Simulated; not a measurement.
# Cd2VCl6Sc, a composed functional: a self-consistent calculation at fixed positions

Program: an electronic-structure code (development build), plane waves with its own PAW datasets. The cell is a crystal's, with a point defect. It was generated, and needn't be a real material.

## Input

Lengths are in Å, energies in eV and positions fractional. Keys for the starting density, mixing and convergence are left out.

```yaml
crystal:
  lattice:
    - [0.006952, 4.949185, 4.944822]
    - [4.946355, 0.002501, 4.949273]
    - [4.942745, 4.950026, 0.006111]
  atoms:
    - { symbol: Cd, position: [0.233554, 0.258575, 0.223973] }
    - { symbol: Cd, position: [0.751977, 0.757636, 0.75581] }
    - { symbol: V, position: [0.019318, 0.990706, 0.01743] }
    - { symbol: Cl, position: [0.273615, 0.769403, 0.224858] }
    - { symbol: Cl, position: [0.234109, 0.751071, 0.726893] }
    - { symbol: Cl, position: [0.764451, 0.240427, 0.756074] }
    - { symbol: Cl, position: [0.769107, 0.207237, 0.260476] }
    - { symbol: Cl, position: [0.206834, 0.248776, 0.743454] }
    - { symbol: Cl, position: [0.790347, 0.784977, 0.187146] }
    - { symbol: Sc, position: [0.519786, 0.557581, 0.511471] }
kpoints:
  mp_grid: { grid: [3, 3, 3], shift: [0.5, 0.5, 0.5] }
magnetization:
  spin_polarized: false
scf:
  occupations: { method: fermi_dirac }
  lower_state_search: "off"
hamiltonian:
  pseudopotentials: { kind: paw }
  xc: { exchange: b88, correlation: lyp }
basis:
  ecutwfc: 420
```

## Result

- Free energy: -28117.8024 eV per cell, -2811.7802 eV per atom (its zero depends on the PAW datasets)
- Energy extrapolated to zero smearing: -28117.6366 eV per cell
- Valence electrons: 106
- k-points at the start of the run: 14
- Spin: not polarised

Electrons near each atom are the smooth valence density's integral over a sphere (radii in Å: Cd 1.40, V 1.40, Cl 1.28, Sc 1.40). The spheres may overlap, only waves up to 11 Å⁻¹ are summed, and the values aren't ionic charges.

| Atom | Electrons |
|---|---|
| Cd 1 | 18.61 |
| Cd 2 | 18.60 |
| V 3 | 12.43 |
| Cl 4 | 6.27 |
| Cl 5 | 6.38 |
| Cl 6 | 6.25 |
| Cl 7 | 6.24 |
| Cl 8 | 6.25 |
| Cl 9 | 6.35 |
| Sc 10 | 9.72 |

Long-wave Fourier components of the smooth valence density, as its integral over the cell times exp(-iG·r), in electrons:

| h k l | d, Å | Re | Im |
|---|---|---|---|
| 1 1 1 | 5.715 | -0.83 | 2.58 |
| 0 1 0 | 5.712 | 6.59 | 3.71 |
| 0 0 1 | 5.706 | 7.56 | 0.11 |
| 1 0 0 | 5.705 | 8.15 | -0.07 |
| 1 0 1 | 4.948 | -4.52 | -4.38 |
| 1 1 0 | 4.944 | -4.54 | -3.79 |
| 0 1 1 | 4.941 | -4.67 | -4.97 |
| 1 2 1 | 3.499 | 34.7 | -10.1 |
| 2 1 1 | 3.498 | 35.3 | -2.14 |
| 1 1 2 | 3.498 | 34.1 | -1.98 |
| 0 1 -1 | 3.497 | 37.0 | 0.23 |
| 1 -1 0 | 3.495 | 36.8 | 5.80 |
| 1 0 -1 | 3.491 | 37.9 | -0.37 |
| 2 1 2 | 2.985 | 10.8 | 2.79 |

This state isn't known to be the ground state.
